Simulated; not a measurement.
# La2Au2Ge2, PBE: a self-consistent calculation at fixed positions

Program: an electronic-structure code (development build), plane waves with its own PAW datasets. The cell is strained, with displaced atoms. It was generated, and needn't be a real material.

## Input

Lengths are in Å, energies in eV and positions fractional. Keys for the starting density, mixing and convergence are left out.

```yaml
crystal:
  lattice:
    - [4.490977, -0.002202, 0.004038]
    - [-2.247395, 3.884867, -0.001143]
    - [0.007386, 0.001851, 8.229964]
  atoms:
    - { symbol: La, position: [0.971016, 0.028892, 0.018538] }
    - { symbol: La, position: [0.960572, 0.925209, 0.515942] }
    - { symbol: Au, position: [0.320862, 0.648688, 0.224173] }
    - { symbol: Au, position: [0.632374, 0.319379, 0.736889] }
    - { symbol: Ge, position: [0.309978, 0.626294, 0.793191] }
    - { symbol: Ge, position: [0.696329, 0.374288, 0.253065] }
kpoints:
  mp_grid: { grid: [5, 5, 3], shift: [0.0, 0.5, 0.5] }
magnetization:
  spin_polarized: false
scf:
  occupations: { method: fermi_dirac }
  lower_state_search: "off"
hamiltonian:
  pseudopotentials: { kind: paw }
  xc: pbe
basis:
  ecutwfc: 420
```

## Result

- Free energy: -47393.4033 eV per cell, -7898.9006 eV per atom (its zero depends on the PAW datasets)
- Energy extrapolated to zero smearing: -47393.3696 eV per cell
- Valence electrons: 88
- k-points at the start of the run: 38
- Spin: not polarised

Electrons near each atom are the smooth valence density's integral over a sphere (radii in Å: La 1.40, Au 1.40, Ge 1.40). The spheres may overlap, only waves up to 11 Å⁻¹ are summed, and the values aren't ionic charges.

| Atom | Electrons |
|---|---|
| La 1 | 8.24 |
| La 2 | 8.16 |
| Au 3 | 18.02 |
| Au 4 | 17.98 |
| Ge 5 | 13.05 |
| Ge 6 | 13.13 |

Long-wave Fourier components of the smooth valence density, as the integral over the cell of the density times exp(-iG·r), in electrons:

| h k l | d, Å | Re | Im |
|---|---|---|---|
| 0 0 1 | 8.230 | 4.70 | -0.46 |
| 0 0 2 | 4.115 | -37.1 | -3.44 |
| 1 -1 0 | 3.890 | -10.4 | 0.38 |
| 1 0 0 | 3.886 | -12.1 | 0.35 |
| 0 1 0 | 3.884 | -19.1 | 0.12 |
| 1 -1 1 | 3.518 | 3.43 | 10.2 |
| 1 0 1 | 3.517 | -3.19 | -9.54 |
| 1 -1 -1 | 3.515 | -7.08 | 7.15 |
| 0 1 1 | 3.513 | 5.21 | 4.08 |
| 1 0 -1 | 3.512 | 1.06 | -2.36 |
| 0 1 -1 | 3.512 | -9.54 | -0.66 |
| 1 -1 2 | 2.829 | 20.6 | 1.14 |
| 1 0 2 | 2.828 | 27.3 | 0.85 |
| 0 1 2 | 2.825 | 27.7 | 1.03 |

This state isn't known to be the ground state.
